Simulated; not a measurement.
# Pr2Cr2Si4, PBE: a self-consistent calculation at fixed positions

Program: an electronic-structure code (development build), plane waves with its own PAW datasets. The cell is a known structure type with other elements put in, at an estimated volume. It was generated, and needn't be a real material.

## Input

Lengths are in Å, energies in eV and positions fractional. Keys for the starting density, mixing and convergence are left out.

```yaml
crystal:
  lattice:
    - [4.0995645, 0.0, 0.0]
    - [2.04978225, -8.51286581, 0.0]
    - [0.0, 0.0, -4.01263722]
  atoms:
    - { symbol: Pr, position: [0.1039, 0.7922, 0.75] }
    - { symbol: Pr, position: [0.8961, 0.2078, 0.25] }
    - { symbol: Cr, position: [0.7507, 0.4986, 0.75] }
    - { symbol: Cr, position: [0.2493, 0.5014, 0.25] }
    - { symbol: Si, position: [0.4642, 0.0716, 0.75] }
    - { symbol: Si, position: [0.5358, 0.9284, 0.25] }
    - { symbol: Si, position: [0.32, 0.36, 0.75] }
    - { symbol: Si, position: [0.68, 0.64, 0.25] }
kpoints:
  mp_grid: { grid: [5, 2, 5], shift: [0.5, 0.0, 0.5] }
magnetization:
  spin_polarized: true
scf:
  occupations: { method: fermi_dirac }
hamiltonian:
  pseudopotentials: { kind: paw }
  xc: pbe
basis:
  ecutwfc: 420
```

## Result

- Free energy: -23171.9049 eV per cell, -2896.4881 eV per atom (its zero depends on the PAW datasets)
- Energy extrapolated to zero smearing: -23171.6975 eV per cell
- Valence electrons: 70
- k-points at the start of the run: 26 (the crystal's symmetry wasn't imposed)
- Spin: collinear
- Total spin moment of the cell: about 0.0 μB

Electrons near each atom are the smooth valence density's integral over a sphere (radii in Å: Pr 1.40, Cr 1.40, Si 1.40). The spheres may overlap, only waves up to 11 Å⁻¹ are summed, and the values aren't ionic charges. The spin moments are the program's own, from other spheres that don't overlap.

| Atom | Electrons | Spin moment, μB |
|---|---|---|
| Pr 1 | 10.50 | -1.95 |
| Pr 2 | 10.50 | 1.95 |
| Cr 3 | 13.74 | 1.57 |
| Cr 4 | 13.74 | -1.57 |
| Si 5 | 3.60 | 0.00 |
| Si 6 | 3.60 | 0.00 |
| Si 7 | 3.88 | -0.01 |
| Si 8 | 3.88 | 0.01 |

Long-wave Fourier components of the smooth valence density, as its integral over the cell times exp(-iG·r), in electrons:

| h k l | d, Å | Re | Im |
|---|---|---|---|
| 0 1 0 | 8.513 | -18.7 | 0.00 |
| 0 2 0 | 4.256 | 10.3 | 0.00 |
| 1 0 0 | 3.986 | 7.04 | 0.00 |
| 1 1 0 | 3.986 | 7.04 | 0.00 |
| 0 1 1 | 3.630 | -9.41 | 0.00 |
| 0 1 -1 | 3.630 | 9.41 | 0.00 |
| 1 2 0 | 3.323 | -4.48 | 0.00 |
| 1 -1 0 | 3.323 | -4.48 | 0.00 |
| 0 2 1 | 2.920 | -6.15 | 0.00 |
| 0 2 -1 | 2.920 | 6.15 | 0.00 |
| 0 3 0 | 2.838 | -23.3 | 0.00 |
| 1 0 1 | 2.828 | -9.78 | 0.00 |
| 1 0 -1 | 2.828 | 9.78 | 0.00 |
| 1 1 1 | 2.828 | 9.78 | 0.00 |

This state isn't known to be the ground state. An open f shell has many self-consistent states, and a run often ends in a higher one.
